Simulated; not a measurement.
# CoS4SrLi2, PBE with spin-orbit coupling: a self-consistent calculation at fixed positions

Program: an electronic-structure code (development build), plane waves with its own PAW datasets. The cell is a known structure type with other elements put in, at an estimated volume. It was generated, and needn't be a real material.

## Input

Lengths are in Å, energies in eV and positions fractional. Keys for the starting density, mixing and convergence are left out.

```yaml
crystal:
  lattice:
    - [-3.197995, 3.197995, 3.789004]
    - [3.197995, -3.197995, 3.789004]
    - [3.197995, 3.197995, -3.789004]
  atoms:
    - { symbol: Co, position: [0.5, 0.5, 0.0], spin: 3, spin_axis: [0.11959, -0.37588, -0.91892] }
    - { symbol: S, position: [0.14205, 0.53335, 0.0] }
    - { symbol: S, position: [0.46665, 0.46665, 0.6087] }
    - { symbol: S, position: [0.53335, 0.14205, 0.0] }
    - { symbol: S, position: [0.85795, 0.85795, 0.3913] }
    - { symbol: Sr, position: [0.0, 0.0, 0.0] }
    - { symbol: Li, position: [0.75, 0.25, 0.5] }
    - { symbol: Li, position: [0.25, 0.75, 0.5] }
kpoints:
  mp_grid: { grid: [4, 4, 4], shift: [0.0, 0.0, 0.0] }
magnetization:
  noncollinear: true
  spin_orbit: true
scf:
  occupations: { method: fermi_dirac }
hamiltonian:
  pseudopotentials: { kind: paw_fr }
  xc: pbe
basis:
  ecutwfc: 420
```

## Result

- Free energy: -12696.7086 eV per cell, -1587.0886 eV per atom (its zero depends on the PAW datasets)
- Energy extrapolated to zero smearing: -12696.6171 eV per cell
- Valence electrons: 57
- k-points at the start of the run: 64
- Spin: spinor wavefunctions
- Total spin moment of the cell: about (0.3, -1.1, -0.1) μB

Electrons near each atom are the smooth valence density's integral over a sphere (radii in Å: Co 1.39, S 1.32, Sr 1.40, Li 1.40). The spheres may overlap, only waves up to 11 Å⁻¹ are summed, and the values aren't ionic charges. The spin moments are the program's own, under a smooth weight round each atom that overlaps its neighbours', so an atom can show some of a neighbour's spin and they needn't add up to the total.

| Atom | Electrons | Spin moment (x, y, z), μB |
|---|---|---|
| Co 1 | 17.10 | 0.27, -0.84, -0.05 |
| S 2 | 5.38 | 0.01, -0.04, 0.00 |
| S 3 | 5.38 | 0.01, -0.04, 0.00 |
| S 4 | 5.38 | 0.01, -0.04, 0.00 |
| S 5 | 5.38 | 0.01, -0.04, 0.00 |
| Sr 6 | 8.05 | 0.00, -0.01, 0.00 |
| Li 7 | 2.96 | 0.00, -0.01, 0.00 |
| Li 8 | 2.96 | 0.00, -0.01, 0.00 |

Long-wave Fourier components of the smooth valence density, as its integral over the cell times exp(-iG·r), in electrons:

| h k l | d, Å | Re | Im |
|---|---|---|---|
| 0 1 0 | 4.888 | -11.0 | 0.00 |
| 0 1 -1 | 4.888 | -11.0 | 0.00 |
| 1 0 0 | 4.888 | -11.0 | 0.00 |
| 1 0 -1 | 4.888 | -11.0 | 0.00 |
| 0 0 1 | 4.523 | 18.7 | 0.00 |
| 1 -1 0 | 4.523 | 18.7 | 0.00 |
| 1 1 -1 | 3.789 | 8.81 | 0.00 |
| 1 -1 1 | 3.198 | 12.5 | 0.00 |
| 1 -1 -1 | 3.198 | 12.5 | 0.00 |
| 0 2 -1 | 2.904 | 19.9 | -7.96 |
| 1 1 0 | 2.904 | 19.9 | 7.96 |
| 1 1 -2 | 2.904 | 19.9 | 7.96 |
| 2 0 -1 | 2.904 | 19.9 | -7.96 |
| 0 1 1 | 2.676 | -6.58 | -4.33 |

This state isn't known to be the ground state.
